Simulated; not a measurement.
# Sn4Si4Y4, PBE: a self-consistent calculation at fixed positions

Program: an electronic-structure code (development build), plane waves with its own PAW datasets. The cell is a known structure type with other elements put in, then strained and with its atoms displaced. It was generated, and needn't be a real material.

## Input

Lengths are in Å, energies in eV and positions fractional. Keys for the starting density, mixing and convergence are left out.

```yaml
crystal:
  lattice:
    - [7.31648, 0.271199, -0.078438]
    - [0.171686, 4.865133, -0.025504]
    - [-0.082237, -0.042239, 7.750269]
  atoms:
    - { symbol: Sn, position: [0.745651, 0.175901, 0.625974] }
    - { symbol: Sn, position: [0.753878, 0.712794, 0.093329] }
    - { symbol: Sn, position: [0.271018, 0.237297, 0.873102] }
    - { symbol: Sn, position: [0.264162, 0.754732, 0.362283] }
    - { symbol: Si, position: [0.156013, 0.259499, 0.582527] }
    - { symbol: Si, position: [0.345062, 0.717357, 0.090459] }
    - { symbol: Si, position: [0.639596, 0.307328, 0.957142] }
    - { symbol: Si, position: [0.848649, 0.749337, 0.418481] }
    - { symbol: "Y", position: [0.047938, 0.264964, 0.192041] }
    - { symbol: "Y", position: [0.509337, 0.75223, 0.686465] }
    - { symbol: "Y", position: [0.521265, 0.254758, 0.313144] }
    - { symbol: "Y", position: [0.978539, 0.693275, 0.810557] }
kpoints:
  mp_grid: { grid: [3, 4, 3], shift: [0.5, 0.0, 0.0] }
magnetization:
  spin_polarized: false
scf:
  occupations: { method: fermi_dirac }
  lower_state_search: "off"
hamiltonian:
  pseudopotentials: { kind: paw }
  xc: pbe
basis:
  ecutwfc: 420
```

## Result

- Free energy: -42034.5237 eV per cell, -3502.8770 eV per atom (its zero depends on the PAW datasets)
- Energy extrapolated to zero smearing: -42034.4010 eV per cell
- Valence electrons: 116
- k-points at the start of the run: 19
- Spin: not polarised

Electrons near each atom are the smooth valence density's integral over a sphere (radii in Å: Sn 1.40, Si 1.40, Y 1.40). The spheres may overlap, only waves up to 11 Å⁻¹ are summed, and the values aren't ionic charges.

| Atom | Electrons |
|---|---|
| Sn 1 | 12.45 |
| Sn 2 | 12.52 |
| Sn 3 | 12.49 |
| Sn 4 | 12.61 |
| Si 5 | 3.22 |
| Si 6 | 3.46 |
| Si 7 | 3.32 |
| Si 8 | 3.15 |
| Y 9 | 8.90 |
| Y 10 | 8.93 |
| Y 11 | 8.94 |
| Y 12 | 8.96 |

Long-wave Fourier components of the smooth valence density, as its integral over the cell times exp(-iG·r), in electrons:

| h k l | d, Å | Re | Im |
|---|---|---|---|
| 0 0 1 | 7.749 | 2.04 | 0.47 |
| 1 0 0 | 7.301 | -3.42 | 0.19 |
| 1 0 -1 | 5.370 | 11.6 | 0.14 |
| 1 0 1 | 5.260 | 2.04 | -0.12 |
| 0 1 0 | 4.855 | -1.61 | 0.58 |
| 1 1 0 | 4.184 | -6.24 | 1.77 |
| 0 1 -1 | 4.132 | -11.9 | -2.81 |
| 0 1 1 | 4.097 | -1.97 | 4.25 |
| 1 -1 0 | 3.915 | 0.64 | 0.00 |
| 0 0 2 | 3.874 | -13.1 | 0.01 |
| 1 1 -1 | 3.713 | -19.3 | 1.58 |
| 1 1 1 | 3.651 | -27.4 | -9.13 |
| 2 0 0 | 3.651 | -15.6 | -0.36 |
| 1 -1 -1 | 3.499 | 24.2 | -8.35 |

This state isn't known to be the ground state.
